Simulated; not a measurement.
# TlAlF4, a composed functional: a self-consistent calculation at fixed positions

Program: an electronic-structure code (development build), plane waves with its own PAW datasets. The cell matches entry 1000221 of the Crystallography Open Database, at 1.038 times its volume per atom.

## Input

Lengths are in Å, energies in eV and positions fractional. Keys for the starting density, mixing and convergence are left out.

```yaml
crystal:
  lattice:
    - [3.704262, 0.0, 0.0]
    - [0.0, 3.704262, 0.0]
    - [0.0, 0.0, 6.517971]
  atoms:
    - { symbol: Tl, position: [0.5, 0.5, 0.5] }
    - { symbol: Al, position: [0.0, 0.0, 0.0] }
    - { symbol: F, position: [0.5, 0.0, 0.0] }
    - { symbol: F, position: [0.0, 0.5, 0.0] }
    - { symbol: F, position: [0.0, 0.0, 0.2728] }
    - { symbol: F, position: [0.0, 0.0, 0.7272] }
kpoints:
  mp_grid: { grid: [5, 5, 3], shift: [0.5, 0.5, 0.5] }
magnetization:
  spin_polarized: false
scf:
  occupations: { method: fermi_dirac }
  lower_state_search: "off"
hamiltonian:
  pseudopotentials: { kind: paw }
  xc: { exchange: { rpw86: 0.8, slater: 0.2 }, correlation: pbe }
basis:
  ecutwfc: 420
```

## Result

- Free energy: -15213.3917 eV per cell, -2535.5653 eV per atom (its zero depends on the PAW datasets)
- Energy extrapolated to zero smearing: -15213.3917 eV per cell
- Valence electrons: 44
- k-points at the start of the run: 12
- Spin: not polarised

Electrons near each atom are the smooth valence density's integral over a sphere (radii in Å: Tl 1.40, Al 1.40, F 0.96). The spheres may overlap, only waves up to 11 Å⁻¹ are summed, and the values aren't ionic charges.

| Atom | Electrons |
|---|---|
| Tl 1 | 11.06 |
| Al 2 | 4.36 |
| F 3 | 6.79 |
| F 4 | 6.79 |
| F 5 | 6.73 |
| F 6 | 6.73 |

Long-wave Fourier components of the smooth valence density, as its integral over the cell times exp(-iG·r), in electrons:

| h k l | d, Å | Re | Im |
|---|---|---|---|
| 0 0 1 | 6.518 | 2.42 | 0.00 |
| 0 1 0 | 3.704 | 4.56 | 0.00 |
| 1 0 0 | 3.704 | 4.56 | 0.00 |
| 0 0 2 | 3.259 | 8.39 | 0.00 |
| 0 1 1 | 3.220 | 6.25 | 0.00 |
| 0 1 -1 | 3.220 | 6.25 | 0.00 |
| 1 0 1 | 3.220 | 6.25 | 0.00 |
| 1 0 -1 | 3.220 | 6.25 | 0.00 |
| 1 1 0 | 2.619 | 6.09 | 0.00 |
| 1 -1 0 | 2.619 | 6.09 | 0.00 |
| 0 1 2 | 2.447 | -14.6 | 0.00 |
| 0 1 -2 | 2.447 | -14.6 | 0.00 |
| 1 0 2 | 2.447 | -14.6 | 0.00 |
| 1 0 -2 | 2.447 | -14.6 | 0.00 |

This state isn't known to be the ground state.
